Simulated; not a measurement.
# C2NH7, a composed functional: a self-consistent calculation at fixed positions

Program: an electronic-structure code (development build), plane waves with its own PAW datasets. The system is an isolated atom, molecule or cluster in a periodic box.

## Input

Lengths are in Å, energies in eV and positions fractional. Keys for the starting density, mixing and convergence are left out.

```yaml
crystal:
  lattice:
    - [11.88497, 0.0, 0.0]
    - [0.0, 11.557314, 0.0]
    - [0.0, 0.0, 12.614856]
  atoms:
    - { symbol: C, position: [0.533601131, 0.492478638, 0.461584663] }
    - { symbol: "N", position: [0.462893354, 0.507411023, 0.375517277] }
    - { symbol: C, position: [0.470477796, 0.508716383, 0.557506256] }
    - { symbol: H, position: [0.567130287, 0.407192072, 0.45420192] }
    - { symbol: H, position: [0.604033791, 0.555712857, 0.457792192] }
    - { symbol: H, position: [0.427925188, 0.592807928, 0.380550083] }
    - { symbol: H, position: [0.395966209, 0.452371266, 0.373055915] }
    - { symbol: H, position: [0.528007815, 0.521073983, 0.626944085] }
    - { symbol: H, position: [0.404926052, 0.569445643, 0.557691847] }
    - { symbol: H, position: [0.419442566, 0.428495771, 0.583868748] }
kpoints:
  mp_grid: { grid: [1, 1, 1], shift: [0.0, 0.0, 0.0] }
magnetization:
  spin_polarized: false
scf:
  occupations: { method: fermi_dirac }
  lower_state_search: "off"
hamiltonian:
  pseudopotentials: { kind: paw }
  xc:
    exchange: { pbe: { weight: 1.0, kappa: 0.464, mu: 0.144 } }
    correlation: lyp
basis:
  ecutwfc: 420
```

## Result

- Free energy: -980.1842 eV per cell, -98.0184 eV per atom (its zero depends on the PAW datasets)
- Energy extrapolated to zero smearing: -980.1842 eV per cell
- Valence electrons: 20
- k-points at the start of the run: 1
- Spin: not polarised

Electrons near each atom are the smooth valence density's integral over a sphere (radii in Å: C 1.06, N 1.02, H 0.66). The spheres may overlap, only waves up to 11 Å⁻¹ are summed, and the values aren't ionic charges.

| Atom | Electrons |
|---|---|
| C 1 | 5.03 |
| N 2 | 5.52 |
| C 3 | 4.72 |
| H 4 | 0.91 |
| H 5 | 0.85 |
| H 6 | 0.87 |
| H 7 | 0.96 |
| H 8 | 0.84 |
| H 9 | 0.92 |
| H 10 | 0.80 |

Long-wave Fourier components of the smooth valence density, as its integral over the cell times exp(-iG·r), in electrons:

| h k l | d, Å | Re | Im |
|---|---|---|---|
| 0 0 1 | 12.615 | -16.5 | -3.40 |
| 1 0 0 | 11.885 | -18.3 | -1.83 |
| 0 1 0 | 11.557 | -18.8 | 0.41 |
| 1 0 1 | 8.650 | 14.6 | 4.27 |
| 1 0 -1 | 8.650 | 15.4 | -1.92 |
| 0 1 1 | 8.522 | 15.5 | 2.95 |
| 0 1 -1 | 8.522 | 15.3 | -3.49 |
| 1 1 0 | 8.286 | 17.4 | 1.35 |
| 1 -1 0 | 8.286 | 17.0 | 2.06 |
| 1 1 1 | 6.925 | -14.0 | -3.92 |
| 1 1 -1 | 6.925 | -14.6 | 2.17 |
| 1 -1 1 | 6.925 | -13.4 | -4.15 |
| 1 -1 -1 | 6.925 | -14.4 | 1.51 |
| 0 0 2 | 6.307 | 8.30 | 4.19 |

This state isn't known to be the ground state.
